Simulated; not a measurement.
# Lu2O6B2, r2SCAN: a self-consistent calculation at fixed positions

Program: an electronic-structure code (development build), plane waves with its own PAW datasets. The cell is strained, with displaced atoms. It was generated, and needn't be a real material.

## Input

Lengths are in Å, energies in eV and positions fractional. Keys for the starting density, mixing and convergence are left out.

```yaml
crystal:
  lattice:
    - [2.518235, 4.313405, 0.123914]
    - [-2.514134, 4.311037, -0.027486]
    - [-2.349048, 1.497428, 5.438989]
  atoms:
    - { symbol: Lu, position: [0.997541, 0.005106, 0.996225] }
    - { symbol: Lu, position: [0.499747, 0.004729, 0.492633] }
    - { symbol: O, position: [0.970687, 0.776587, 0.750477] }
    - { symbol: O, position: [0.246604, 0.227182, 0.750434] }
    - { symbol: O, position: [0.51878, 0.509224, 0.748495] }
    - { symbol: O, position: [0.029266, 0.221238, 0.25409] }
    - { symbol: O, position: [0.757499, 0.771022, 0.249555] }
    - { symbol: O, position: [0.478224, 0.501675, 0.249829] }
    - { symbol: B, position: [0.253348, 0.499709, 0.753198] }
    - { symbol: B, position: [0.760542, 0.485432, 0.255027] }
kpoints:
  mp_grid: { grid: [4, 5, 4], shift: [0.5, 0.0, 0.0] }
magnetization:
  spin_polarized: false
scf:
  occupations: { method: fermi_dirac }
  lower_state_search: "off"
hamiltonian:
  pseudopotentials: { kind: paw }
  xc: r2scan
basis:
  ecutwfc: 500
```

## Result

- Free energy: -33229.2669 eV per cell, -3322.9267 eV per atom (its zero depends on the PAW datasets)
- Energy extrapolated to zero smearing: -33229.2669 eV per cell
- Valence electrons: 92
- k-points at the start of the run: 40
- Spin: not polarised

Electrons near each atom are the smooth valence density's integral over a sphere (radii in Å: Lu 1.40, O 0.95, B 1.15). The spheres may overlap, only waves up to 11 Å⁻¹ are summed, and the values aren't ionic charges.

| Atom | Electrons |
|---|---|
| Lu 1 | 22.85 |
| Lu 2 | 22.85 |
| O 3 | 5.90 |
| O 4 | 5.94 |
| O 5 | 5.93 |
| O 6 | 5.95 |
| O 7 | 5.92 |
| O 8 | 5.91 |
| B 9 | 5.30 |
| B 10 | 5.36 |

Long-wave Fourier components of the smooth valence density, as the integral over the cell of the density times exp(-iG·r), in electrons:

| h k l | d, Å | Re | Im |
|---|---|---|---|
| 0 0 1 | 5.490 | -0.15 | -0.47 |
| 1 0 0 | 4.265 | 0.35 | 0.18 |
| 0 1 1 | 4.157 | -0.28 | -0.34 |
| 1 1 0 | 4.148 | -0.01 | 0.05 |
| 0 1 0 | 3.907 | 28.6 | -0.95 |
| 1 1 1 | 3.855 | 28.5 | 0.58 |
| 1 0 -1 | 3.744 | 28.0 | -0.79 |
| 1 0 1 | 3.087 | 43.6 | 1.25 |
| 1 1 -1 | 2.945 | 42.2 | -1.65 |
| 0 1 2 | 2.929 | 42.5 | 1.14 |
| 0 0 2 | 2.745 | 4.65 | 2.55 |
| 0 1 -1 | 2.678 | 0.31 | 0.46 |
| 1 1 2 | 2.646 | 0.23 | -0.48 |
| 1 0 -2 | 2.548 | -0.26 | 0.68 |

This state isn't known to be the ground state.
